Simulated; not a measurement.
# In4As4Ca2, a composed functional: a self-consistent calculation at fixed positions

Program: an electronic-structure code (development build), plane waves with its own PAW datasets. The cell is a slab in vacuum. It was generated, and needn't be a real material.

## Input

Lengths are in Å, energies in eV and positions fractional. Keys for the starting density, mixing and convergence are left out.

```yaml
crystal:
  lattice:
    - [17.548116, 0.0, 0.0]
    - [-0.04039, 4.133183, 0.0]
    - [0.0, 0.0, 19.48538541]
  atoms:
    - { symbol: In, position: [0.17579, 0.74408, 0.44092095] }
    - { symbol: In, position: [0.681024, 0.687747, 0.55695156] }
    - { symbol: In, position: [0.320642, 0.745302, 0.43817132] }
    - { symbol: In, position: [0.821442, 0.709411, 0.56377563] }
    - { symbol: As, position: [0.604577, 0.74023, 0.44226778] }
    - { symbol: As, position: [0.105689, 0.717735, 0.56257601] }
    - { symbol: As, position: [0.888358, 0.757757, 0.43622437] }
    - { symbol: As, position: [0.395055, 0.700322, 0.56152359] }
    - { symbol: Ca, position: [0.99988, 0.222514, 0.50021577] }
    - { symbol: Ca, position: [0.511391, 0.221541, 0.50031264] }
kpoints:
  mp_grid: { grid: [1, 4, 1], shift: [0.5, 0.0, 0.0] }
magnetization:
  spin_polarized: false
scf:
  occupations: { method: fermi_dirac }
  lower_state_search: "off"
hamiltonian:
  pseudopotentials: { kind: paw }
  xc: { exchange: r2scan, correlation: pbe }
efield:
  axis: 3
  dipole_correction: true
basis:
  ecutwfc: 500
```

## Result

- Free energy: -45539.8773 eV per cell, -4553.9877 eV per atom (its zero depends on the PAW datasets)
- Energy extrapolated to zero smearing: -45539.7565 eV per cell
- Valence electrons: 132
- k-points at the start of the run: 3
- Spin: not polarised

Electrons near each atom are the smooth valence density's integral over a sphere (radii in Å: In 1.40, As 1.40, Ca 1.40). The spheres may overlap, only waves up to 11 Å⁻¹ are summed, and the values aren't ionic charges.

| Atom | Electrons |
|---|---|
| In 1 | 11.40 |
| In 2 | 11.45 |
| In 3 | 11.37 |
| In 4 | 11.41 |
| As 5 | 13.93 |
| As 6 | 13.82 |
| As 7 | 13.76 |
| As 8 | 13.75 |
| Ca 9 | 8.32 |
| Ca 10 | 8.37 |

Long-wave Fourier components of the smooth valence density, as the integral over the cell of the density times exp(-iG·r), in electrons:

| h k l | d, Å | Re | Im |
|---|---|---|---|
| 0 0 1 | 19.485 | -122 | 0.24 |
| 1 0 0 | 17.547 | 0.00 | 1.26 |
| 1 0 1 | 13.039 | -2.49 | -1.18 |
| 1 0 -1 | 13.039 | 2.99 | -1.33 |
| 0 0 2 | 9.743 | 95.1 | -0.38 |
| 2 0 0 | 8.774 | 0.79 | -1.15 |
| 1 0 2 | 8.518 | 3.73 | 1.08 |
| 1 0 -2 | 8.518 | -5.50 | 1.38 |
| 2 0 1 | 8.000 | -1.78 | 1.80 |
| 2 0 -1 | 8.000 | -2.26 | 1.21 |
| 2 0 2 | 6.520 | 4.95 | -2.93 |
| 2 0 -2 | 6.520 | 5.63 | -1.90 |
| 0 0 3 | 6.495 | -57.9 | 0.33 |
| 1 0 3 | 6.091 | -3.57 | -0.97 |

This state isn't known to be the ground state.
